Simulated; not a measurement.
# Al2F2Ag4Lu4, r2SCAN: a self-consistent calculation at fixed positions

Program: an electronic-structure code (development build), plane waves with its own PAW datasets. The cell is a stack of two films. It was generated, and needn't be a real material.

## Input

Lengths are in Å, energies in eV and positions fractional. Keys for the starting density, mixing and convergence are left out.

```yaml
crystal:
  lattice:
    - [3.512251, -0.020004, -0.01236]
    - [-0.028289, 4.761853, 0.01607]
    - [-0.054165, 0.049796, 14.757456]
  atoms:
    - { symbol: Al, position: [0.028398, 0.458201, 0.079903] }
    - { symbol: Al, position: [0.038112, 0.947724, 0.235732] }
    - { symbol: F, position: [0.525118, 0.937779, 0.084498] }
    - { symbol: F, position: [0.561276, 0.451086, 0.242764] }
    - { symbol: Ag, position: [0.699369, 0.003748, 0.429359] }
    - { symbol: Ag, position: [0.723196, 0.499988, 0.592478] }
    - { symbol: Ag, position: [0.734294, 0.009402, 0.753955] }
    - { symbol: Ag, position: [0.707258, 0.5058, 0.918678] }
    - { symbol: Lu, position: [0.259124, 0.501318, 0.431857] }
    - { symbol: Lu, position: [0.227151, 0.005618, 0.592412] }
    - { symbol: Lu, position: [0.225369, 0.500794, 0.757846] }
    - { symbol: Lu, position: [0.233711, 0.99582, 0.918092] }
kpoints:
  mp_grid: { grid: [5, 4, 2], shift: [0.0, 0.0, 0.0] }
magnetization:
  spin_polarized: false
scf:
  occupations: { method: fermi_dirac }
  lower_state_search: "off"
hamiltonian:
  pseudopotentials: { kind: paw }
  xc: r2scan
basis:
  ecutwfc: 500
```

## Result

- Free energy: -92090.6407 eV per cell, -7674.2201 eV per atom (its zero depends on the PAW datasets)
- Energy extrapolated to zero smearing: -92090.5624 eV per cell
- Valence electrons: 196
- k-points at the start of the run: 22
- Spin: not polarised

Electrons near each atom are the smooth valence density's integral over a sphere (radii in Å: Al 1.40, F 0.96, Ag 1.40, Lu 1.40). The spheres may overlap, only waves up to 11 Å⁻¹ are summed, and the values aren't ionic charges.

| Atom | Electrons |
|---|---|
| Al 1 | 1.60 |
| Al 2 | 1.47 |
| F 3 | 6.64 |
| F 4 | 6.62 |
| Ag 5 | 18.22 |
| Ag 6 | 18.31 |
| Ag 7 | 18.30 |
| Ag 8 | 18.28 |
| Lu 9 | 22.82 |
| Lu 10 | 22.92 |
| Lu 11 | 22.92 |
| Lu 12 | 22.82 |

Long-wave Fourier components of the smooth valence density, as its integral over the cell times exp(-iG·r), in electrons:

| h k l | d, Å | Re | Im |
|---|---|---|---|
| 0 0 1 | 14.757 | -26.9 | 55.2 |
| 0 0 2 | 7.378 | 18.5 | 22.8 |
| 0 0 3 | 4.919 | -8.07 | 0.98 |
| 0 1 0 | 4.761 | -0.30 | -0.10 |
| 0 1 1 | 4.540 | 7.87 | 7.92 |
| 0 1 -1 | 4.523 | 7.58 | -1.02 |
| 0 1 2 | 4.013 | 12.8 | -4.91 |
| 0 1 -2 | 3.989 | 12.2 | 11.8 |
| 0 0 4 | 3.689 | -7.66 | 28.5 |
| 1 0 0 | 3.512 | -15.4 | -16.5 |
| 0 1 3 | 3.433 | 7.15 | 8.15 |
| 1 0 -1 | 3.422 | -11.4 | -5.83 |
| 1 0 1 | 3.411 | 8.51 | 15.1 |
| 0 1 -3 | 3.410 | 2.41 | -7.88 |

This state isn't known to be the ground state.
